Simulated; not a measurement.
# Ag3SI, a composed functional: a self-consistent calculation at fixed positions

Program: an electronic-structure code (development build), plane waves with its own PAW datasets. The cell matches entry 1510007 of the Crystallography Open Database, at 1.029 times its volume per atom.

## Input

Lengths are in Å, energies in eV and positions fractional. Keys for the starting density, mixing and convergence are left out.

```yaml
crystal:
  lattice:
    - [4.914137, 0.0, 0.0]
    - [0.0, 4.914137, 0.0]
    - [0.0, 0.0, 4.914137]
  atoms:
    - { symbol: Ag, position: [0.53, 0.8895, 0.0175] }
    - { symbol: Ag, position: [0.0175, 0.53, 0.8895] }
    - { symbol: Ag, position: [0.8895, 0.0175, 0.53] }
    - { symbol: S, position: [0.0319, 0.0319, 0.0319] }
    - { symbol: I, position: [0.5, 0.5, 0.5] }
kpoints:
  mp_grid: { grid: [2, 2, 2], shift: [0, 0, 0] }
magnetization:
  spin_polarized: false
scf:
  occupations: { method: fermi_dirac }
hamiltonian:
  pseudopotentials: { kind: paw }
  xc: { preset: r2scan0, exx: 0.299 }
basis:
  ecutwfc: 500
```

## Result

The hybrid ran on the mesh above. Its free energy and density were then corrected to a 4×4×4 mesh, by adding the change that an r2SCAN run showed between the two meshes.

- Free energy: -31244.9241 eV per cell, -6248.9848 eV per atom (its zero depends on the PAW datasets)
- Valence electrons: 80
- k-points at the start of the run: 4
- Spin: not polarised

Electrons near each atom are the smooth valence density's integral over a sphere (radii in Å: Ag 1.40, S 1.32, I 1.40). The spheres may overlap, only waves up to 11 Å⁻¹ are summed, and the values aren't ionic charges.

| Atom | Electrons |
|---|---|
| Ag 1 | 18.00 |
| Ag 2 | 18.00 |
| Ag 3 | 18.00 |
| S 4 | 5.42 |
| I 5 | 15.10 |

Long-wave Fourier components of the smooth valence density, as its integral over the cell times exp(-iG·r), in electrons:

| h k l | d, Å | Re | Im |
|---|---|---|---|
| 0 0 1 | 4.914 | 3.22 | 10.7 |
| 0 1 0 | 4.914 | 3.22 | 10.7 |
| 1 0 0 | 4.914 | 3.22 | 10.7 |
| 0 1 1 | 3.475 | 0.51 | 3.74 |
| 0 1 -1 | 3.475 | 1.59 | 19.7 |
| 1 0 1 | 3.475 | 0.51 | 3.74 |
| 1 0 -1 | 3.475 | 1.59 | -19.7 |
| 1 1 0 | 3.475 | 0.51 | 3.74 |
| 1 -1 0 | 3.475 | 1.59 | 19.7 |
| 1 1 1 | 2.837 | -41.3 | -15.4 |
| 1 1 -1 | 2.837 | -32.6 | -5.79 |
| 1 -1 1 | 2.837 | -32.6 | -5.79 |
| 1 -1 -1 | 2.837 | -32.6 | 5.79 |
| 0 0 2 | 2.457 | 32.2 | 3.61 |

This state isn't known to be the ground state.
